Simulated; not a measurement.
# Au12Cd4, r2SCAN: a self-consistent calculation at fixed positions

Program: an electronic-structure code (development build), plane waves with its own PAW datasets. The cell is a known structure type with other elements put in, at an estimated volume, with no exact symmetry. It was generated, and needn't be a real material.

## Input

Lengths are in Å, energies in eV and positions fractional. Keys for the starting density, mixing and convergence are left out.

```yaml
crystal:
  lattice:
    - [0.00321115, 5.90523447, 0.00578205]
    - [8.82799839, -2.94783065, 0.0006195]
    - [-0.00235847, -0.00579094, -5.91682919]
  atoms:
    - { symbol: Au, position: [0.509643, 0.502604, 0.756505] }
    - { symbol: Au, position: [0.992071, 0.49811, 0.240519] }
    - { symbol: Au, position: [0.490083, 0.494436, 0.249891] }
    - { symbol: Au, position: [0.991877, 0.488598, 0.768161] }
    - { symbol: Cd, position: [0.348895, 0.719825, 0.007492] }
    - { symbol: Cd, position: [0.156018, 0.279523, 0.503375] }
    - { symbol: Cd, position: [0.626954, 0.268357, 0.98472] }
    - { symbol: Cd, position: [0.867975, 0.725874, 0.497135] }
    - { symbol: Au, position: [0.166024, 0.333378, 0.995766] }
    - { symbol: Au, position: [0.316811, 0.668662, 0.515835] }
    - { symbol: Au, position: [0.841134, 0.668455, 0.9963] }
    - { symbol: Au, position: [0.66015, 0.324262, 0.497304] }
    - { symbol: Au, position: [0.185748, 0.998203, 0.690398] }
    - { symbol: Au, position: [0.288766, 0.999886, 0.191243] }
    - { symbol: Au, position: [0.819463, 0.004723, 0.308601] }
    - { symbol: Au, position: [0.693609, 0.002765, 0.81964] }
kpoints:
  mp_grid: { grid: [3, 2, 3], shift: [0.0, 0.0, 0.5] }
magnetization:
  spin_polarized: false
scf:
  occupations: { method: fermi_dirac }
  lower_state_search: "off"
hamiltonian:
  pseudopotentials: { kind: paw }
  xc: r2scan
basis:
  ecutwfc: 500
```

## Result

- Free energy: -191031.0529 eV per cell, -11939.4408 eV per atom (its zero depends on the PAW datasets)
- Energy extrapolated to zero smearing: -191030.9830 eV per cell
- Valence electrons: 308
- k-points at the start of the run: 10
- Spin: not polarised

Electrons near each atom are the smooth valence density's integral over a sphere (radii in Å: Au 1.40, Cd 1.40). The spheres may overlap, only waves up to 11 Å⁻¹ are summed, and the values aren't ionic charges.

| Atom | Electrons |
|---|---|
| Au 1 | 18.24 |
| Au 2 | 18.25 |
| Au 3 | 18.19 |
| Au 4 | 18.33 |
| Cd 5 | 18.74 |
| Cd 6 | 18.76 |
| Cd 7 | 18.77 |
| Cd 8 | 18.72 |
| Au 9 | 18.21 |
| Au 10 | 18.03 |
| Au 11 | 18.15 |
| Au 12 | 18.06 |
| Au 13 | 17.69 |
| Au 14 | 17.68 |
| Au 15 | 17.68 |
| Au 16 | 17.68 |

Long-wave Fourier components of the smooth valence density, as the integral over the cell of the density times exp(-iG·r), in electrons:

| h k l | d, Å | Re | Im |
|---|---|---|---|
| 0 1 0 | 8.830 | -46.4 | -2.82 |
| 0 0 1 | 5.917 | 4.51 | 2.55 |
| 1 0 0 | 5.602 | 4.57 | -3.97 |
| 1 -1 0 | 5.599 | 0.78 | -4.73 |
| 0 1 -1 | 4.917 | -4.00 | 1.54 |
| 0 1 1 | 4.913 | -1.44 | -1.31 |
| 0 2 0 | 4.415 | 26.1 | 0.17 |
| 1 1 0 | 4.171 | 3.26 | 6.16 |
| 1 -2 0 | 4.167 | 1.53 | 1.22 |
| 1 0 -1 | 4.072 | -14.5 | 3.97 |
| 1 -1 -1 | 4.070 | -21.1 | 4.25 |
| 1 0 1 | 4.064 | -18.9 | -1.00 |
| 1 -1 1 | 4.063 | -21.9 | -0.59 |
| 0 2 -1 | 3.540 | 5.05 | 0.14 |

This state isn't known to be the ground state.
